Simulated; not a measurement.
# Cd2Sb4S6Br4, r2SCAN: a self-consistent calculation at fixed positions

Program: an electronic-structure code (development build), plane waves with its own PAW datasets. The cell is a known structure type with other elements put in, at an estimated volume. It was generated, and needn't be a real material.

## Input

Lengths are in Å, energies in eV and positions fractional. Keys for the starting density, mixing and convergence are left out.

```yaml
crystal:
  lattice:
    - [0.0, 3.922249, 0.0]
    - [10.228438, -1.961124, 0.0]
    - [-4.490274, 1.961124, -10.351922]
  atoms:
    - { symbol: Cd, position: [0.3494, 0.15202, 0.45322] }
    - { symbol: Cd, position: [0.6506, 0.84798, 0.54678] }
    - { symbol: Sb, position: [0.04515, 0.3076, 0.2173] }
    - { symbol: Sb, position: [0.95485, 0.6924, 0.7827] }
    - { symbol: Sb, position: [0.70357, 0.31698, 0.90984] }
    - { symbol: Sb, position: [0.29643, 0.68302, 0.09016] }
    - { symbol: S, position: [0.32098, 0.50351, 0.86155] }
    - { symbol: S, position: [0.67902, 0.49649, 0.13845] }
    - { symbol: S, position: [0.09883, 0.1723, 0.97464] }
    - { symbol: S, position: [0.90117, 0.8277, 0.02536] }
    - { symbol: S, position: [0.45991, 0.13546, 0.21564] }
    - { symbol: S, position: [0.54009, 0.86454, 0.78436] }
    - { symbol: Br, position: [0.21239, 0.07395, 0.64917] }
    - { symbol: Br, position: [0.78761, 0.92605, 0.35083] }
    - { symbol: Br, position: [0.89597, 0.3383, 0.54636] }
    - { symbol: Br, position: [0.10403, 0.6617, 0.45364] }
kpoints:
  mp_grid: { grid: [5, 2, 2], shift: [0.0, 0.5, 0.0] }
magnetization:
  spin_polarized: false
scf:
  occupations: { method: cold, width: 0.2075 }
  lower_state_search: "off"
hamiltonian:
  pseudopotentials: { kind: paw }
  xc: r2scan
basis:
  ecutwfc: 500
```

## Result

- Free energy: -59148.2671 eV per cell, -3696.7667 eV per atom (its zero depends on the PAW datasets)
- Energy extrapolated to zero smearing: -59148.2671 eV per cell
- Valence electrons: 164
- k-points at the start of the run: 10
- Spin: not polarised

Electrons near each atom are the smooth valence density's integral over a sphere (radii in Å: Cd 1.40, Sb 1.40, S 1.32, Br 1.40). The spheres may overlap, only waves up to 11 Å⁻¹ are summed, and the values aren't ionic charges.

| Atom | Electrons |
|---|---|
| Cd 1 | 18.67 |
| Cd 2 | 18.67 |
| Sb 3 | 12.87 |
| Sb 4 | 12.87 |
| Sb 5 | 12.85 |
| Sb 6 | 12.85 |
| S 7 | 5.27 |
| S 8 | 5.27 |
| S 9 | 5.24 |
| S 10 | 5.24 |
| S 11 | 5.25 |
| S 12 | 5.25 |
| Br 13 | 6.15 |
| Br 14 | 6.15 |
| Br 15 | 6.15 |
| Br 16 | 6.15 |

Long-wave Fourier components of the smooth valence density, as the integral over the cell of the density times exp(-iG·r), in electrons:

| h k l | d, Å | Re | Im |
|---|---|---|---|
| 0 0 1 | 10.352 | -6.62 | 0.00 |
| 0 1 0 | 9.384 | 6.82 | 0.00 |
| 0 1 -1 | 8.946 | -13.4 | 0.00 |
| 0 1 1 | 5.884 | -48.8 | 0.00 |
| 0 1 -2 | 5.564 | -3.66 | 0.00 |
| 0 0 2 | 5.176 | 21.1 | 0.00 |
| 0 2 -1 | 5.105 | 1.85 | 0.00 |
| 0 2 0 | 4.692 | -39.5 | 0.00 |
| 0 2 -2 | 4.473 | -14.2 | 0.00 |
| 0 1 2 | 3.920 | 28.0 | 0.00 |
| 1 0 0 | 3.831 | 0.16 | 0.00 |
| 1 -1 1 | 3.831 | 0.16 | 0.00 |
| 0 1 -3 | 3.759 | -18.5 | 0.00 |
| 0 2 1 | 3.749 | -9.57 | 0.00 |

This state isn't known to be the ground state.
